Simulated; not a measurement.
# Ga3Pt5, LDA: a self-consistent calculation at fixed positions

Program: an electronic-structure code (development build), plane waves with its own PAW datasets. The cell matches entry 1523253 of the Crystallography Open Database, at 1.008 times its volume per atom.

## Input

Lengths are in Å, energies in eV and positions fractional. Keys for the starting density, mixing and convergence are left out.

```yaml
crystal:
  lattice:
    - [4.02673767, 3.73041069, 0.0]
    - [4.02673767, -3.73041069, 0.0]
    - [0.0, 0.0, -3.95904877]
  atoms:
    - { symbol: Ga, position: [0.25, 0.25, 0.5] }
    - { symbol: Ga, position: [0.75, 0.75, 0.5] }
    - { symbol: Pt, position: [0.5, 0.0, 0.0] }
    - { symbol: Pt, position: [0.0, 0.5, 0.0] }
    - { symbol: Pt, position: [0.5, 0.5, 0.0] }
    - { symbol: Ga, position: [0.0, 0.0, 0.0] }
    - { symbol: Pt, position: [0.225, 0.775, 0.5] }
    - { symbol: Pt, position: [0.775, 0.225, 0.5] }
kpoints:
  mp_grid: { grid: [4, 4, 5], shift: [0.5, 0.5, 0.0] }
magnetization:
  spin_polarized: false
scf:
  occupations: { method: fermi_dirac, width: 0.0927 }
  lower_state_search: "off"
hamiltonian:
  pseudopotentials: { kind: paw }
  xc: lda
basis:
  ecutwfc: 420
```

## Result

- Free energy: -72349.9724 eV per cell, -9043.7465 eV per atom (its zero depends on the PAW datasets)
- Energy extrapolated to zero smearing: -72349.9391 eV per cell
- Valence electrons: 129
- k-points at the start of the run: 18
- Spin: not polarised

Electrons near each atom are the smooth valence density's integral over a sphere (radii in Å: Ga 1.40, Pt 1.40). The spheres may overlap, only waves up to 11 Å⁻¹ are summed, and the values aren't ionic charges.

| Atom | Electrons |
|---|---|
| Ga 1 | 12.20 |
| Ga 2 | 12.20 |
| Pt 3 | 17.11 |
| Pt 4 | 17.11 |
| Pt 5 | 17.03 |
| Ga 6 | 12.33 |
| Pt 7 | 17.15 |
| Pt 8 | 17.15 |

Long-wave Fourier components of the smooth valence density, as its integral over the cell times exp(-iG·r), in electrons:

| h k l | d, Å | Re | Im |
|---|---|---|---|
| 0 1 0 | 5.473 | 0.86 | 0.00 |
| 1 0 0 | 5.473 | 0.86 | 0.00 |
| 1 1 0 | 4.027 | 3.12 | 0.00 |
| 0 0 1 | 3.959 | 3.04 | 0.00 |
| 1 -1 0 | 3.730 | -7.09 | 0.00 |
| 0 1 1 | 3.208 | -5.78 | 0.00 |
| 0 1 -1 | 3.208 | -5.78 | 0.00 |
| 1 0 1 | 3.208 | -5.78 | 0.00 |
| 1 0 -1 | 3.208 | -5.78 | 0.00 |
| 1 1 1 | 2.823 | -4.42 | 0.00 |
| 1 1 -1 | 2.823 | -4.42 | 0.00 |
| 0 2 0 | 2.737 | 2.33 | 0.00 |
| 2 0 0 | 2.737 | 2.33 | 0.00 |
| 1 -1 1 | 2.715 | 0.28 | 0.00 |

This state isn't known to be the ground state.
